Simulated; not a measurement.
# Rh8Ca4, r2SCAN: a self-consistent calculation at fixed positions

Program: an electronic-structure code (development build), plane waves with its own PAW datasets. The cell is a known structure type with other elements put in, then strained and with its atoms displaced. It was generated, and needn't be a real material.

## Input

Lengths are in Å, energies in eV and positions fractional. Keys for the starting density, mixing and convergence are left out.

```yaml
crystal:
  lattice:
    - [2.950857, 5.049017, -0.006193]
    - [-2.933031, 5.038725, -0.031379]
    - [0.040857, -0.03519, 9.527815]
  atoms:
    - { symbol: Rh, position: [0.977199, 0.988137, 0.031264] }
    - { symbol: Rh, position: [0.995792, 0.01859, 0.520872] }
    - { symbol: Rh, position: [0.788821, 0.832267, 0.265411] }
    - { symbol: Rh, position: [0.155789, 0.674426, 0.752383] }
    - { symbol: Rh, position: [0.334117, 0.865201, 0.245561] }
    - { symbol: Rh, position: [0.176665, 0.143764, 0.739828] }
    - { symbol: Rh, position: [0.802976, 0.35924, 0.251989] }
    - { symbol: Rh, position: [0.634575, 0.199816, 0.764324] }
    - { symbol: Ca, position: [0.34487, 0.316059, 0.031078] }
    - { symbol: Ca, position: [0.62908, 0.682393, 0.572688] }
    - { symbol: Ca, position: [0.328047, 0.277352, 0.41978] }
    - { symbol: Ca, position: [0.709152, 0.69581, 0.953244] }
kpoints:
  mp_grid: { grid: [4, 4, 2], shift: [0.5, 0.0, 0.0] }
magnetization:
  spin_polarized: false
scf:
  occupations: { method: gaussian, width: 0.0302 }
  lower_state_search: "off"
hamiltonian:
  pseudopotentials: { kind: paw }
  xc: r2scan
basis:
  ecutwfc: 500
```

## Result

- Free energy: -58607.3701 eV per cell, -4883.9475 eV per atom (its zero depends on the PAW datasets)
- Energy extrapolated to zero smearing: -58607.3668 eV per cell
- Valence electrons: 176
- k-points at the start of the run: 16
- Spin: not polarised

Electrons near each atom are the smooth valence density's integral over a sphere (radii in Å: Rh 1.40, Ca 1.40). The spheres may overlap, only waves up to 11 Å⁻¹ are summed, and the values aren't ionic charges.

| Atom | Electrons |
|---|---|
| Rh 1 | 15.94 |
| Rh 2 | 15.93 |
| Rh 3 | 16.01 |
| Rh 4 | 15.94 |
| Rh 5 | 16.01 |
| Rh 6 | 15.98 |
| Rh 7 | 15.93 |
| Rh 8 | 15.94 |
| Ca 9 | 8.38 |
| Ca 10 | 8.33 |
| Ca 11 | 8.38 |
| Ca 12 | 8.38 |

Long-wave Fourier components of the smooth valence density, as the integral over the cell of the density times exp(-iG·r), in electrons:

| h k l | d, Å | Re | Im |
|---|---|---|---|
| 0 0 1 | 9.527 | 0.70 | -0.56 |
| 1 0 0 | 5.090 | 19.1 | 3.38 |
| 0 1 0 | 5.074 | 32.7 | -1.00 |
| 1 1 0 | 5.044 | 18.4 | -2.35 |
| 0 0 2 | 4.764 | -35.3 | -3.83 |
| 0 1 -1 | 4.500 | -15.8 | 4.40 |
| 1 0 1 | 4.497 | 19.2 | 5.77 |
| 1 0 -1 | 4.483 | -19.7 | 0.44 |
| 1 1 -1 | 4.471 | 18.1 | 3.55 |
| 0 1 1 | 4.458 | 11.7 | -0.51 |
| 1 1 1 | 4.444 | -18.8 | 15.2 |
| 0 1 -2 | 3.493 | 1.22 | 5.96 |
| 1 0 2 | 3.485 | 6.97 | -5.84 |
| 1 1 -2 | 3.476 | 11.6 | 16.7 |

This state isn't known to be the ground state.
